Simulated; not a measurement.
# GeI4, PBE: a self-consistent calculation at fixed positions

Program: an electronic-structure code (development build), plane waves with its own PAW datasets. The cell is a known structure type with other elements put in, then strained and with its atoms displaced. It was generated, and needn't be a real material.

## Input

Lengths are in Å, energies in eV and positions fractional. Keys for the starting density, mixing and convergence are left out.

```yaml
crystal:
  lattice:
    - [6.170217, -0.203123, -0.107962]
    - [-0.203123, 5.92091, 0.040994]
    - [-0.107962, 0.040994, 6.131969]
  atoms:
    - { symbol: Ge, position: [0.998099, 0.996517, 0.015876] }
    - { symbol: I, position: [0.264997, 0.239503, 0.250678] }
    - { symbol: I, position: [0.769369, 0.751915, 0.250715] }
    - { symbol: I, position: [0.252379, 0.752, 0.756362] }
    - { symbol: I, position: [0.750502, 0.236201, 0.752263] }
kpoints:
  mp_grid: { grid: [3, 3, 3], shift: [0.5, 0.5, 0.0] }
magnetization:
  spin_polarized: false
scf:
  occupations: { method: fermi_dirac, width: 0.1071 }
  lower_state_search: "off"
hamiltonian:
  pseudopotentials: { kind: paw }
  xc: pbe
basis:
  ecutwfc: 420
```

## Result

- Free energy: -34347.4852 eV per cell, -6869.4970 eV per atom (its zero depends on the PAW datasets)
- Energy extrapolated to zero smearing: -34347.4733 eV per cell
- Valence electrons: 82
- k-points at the start of the run: 14
- Spin: not polarised

Electrons near each atom are the smooth valence density's integral over a sphere (radii in Å: Ge 1.40, I 1.40). The spheres may overlap, only waves up to 11 Å⁻¹ are summed, and the values aren't ionic charges.

| Atom | Electrons |
|---|---|
| Ge 1 | 12.85 |
| I 2 | 15.07 |
| I 3 | 15.09 |
| I 4 | 15.02 |
| I 5 | 15.04 |

Long-wave Fourier components of the smooth valence density, as its integral over the cell times exp(-iG·r), in electrons:

| h k l | d, Å | Re | Im |
|---|---|---|---|
| 1 0 0 | 6.157 | 12.7 | 0.04 |
| 0 0 1 | 6.129 | 13.1 | -1.18 |
| 0 1 0 | 5.911 | 15.0 | 0.36 |
| 1 0 -1 | 4.420 | 11.0 | 1.46 |
| 1 -1 0 | 4.414 | 10.9 | -2.39 |
| 0 1 1 | 4.280 | 10.9 | -0.28 |
| 1 0 1 | 4.271 | 10.8 | -1.79 |
| 0 1 -1 | 4.229 | 10.9 | 1.42 |
| 1 1 0 | 4.128 | 10.9 | 3.12 |
| 1 -1 -1 | 3.640 | 14.0 | 47.5 |
| 1 -1 1 | 3.526 | 5.51 | -46.6 |
| 1 1 -1 | 3.448 | 9.71 | -43.5 |
| 1 1 1 | 3.401 | 12.1 | 43.8 |
| 2 0 0 | 3.078 | -31.1 | 5.03 |

This state isn't known to be the ground state.
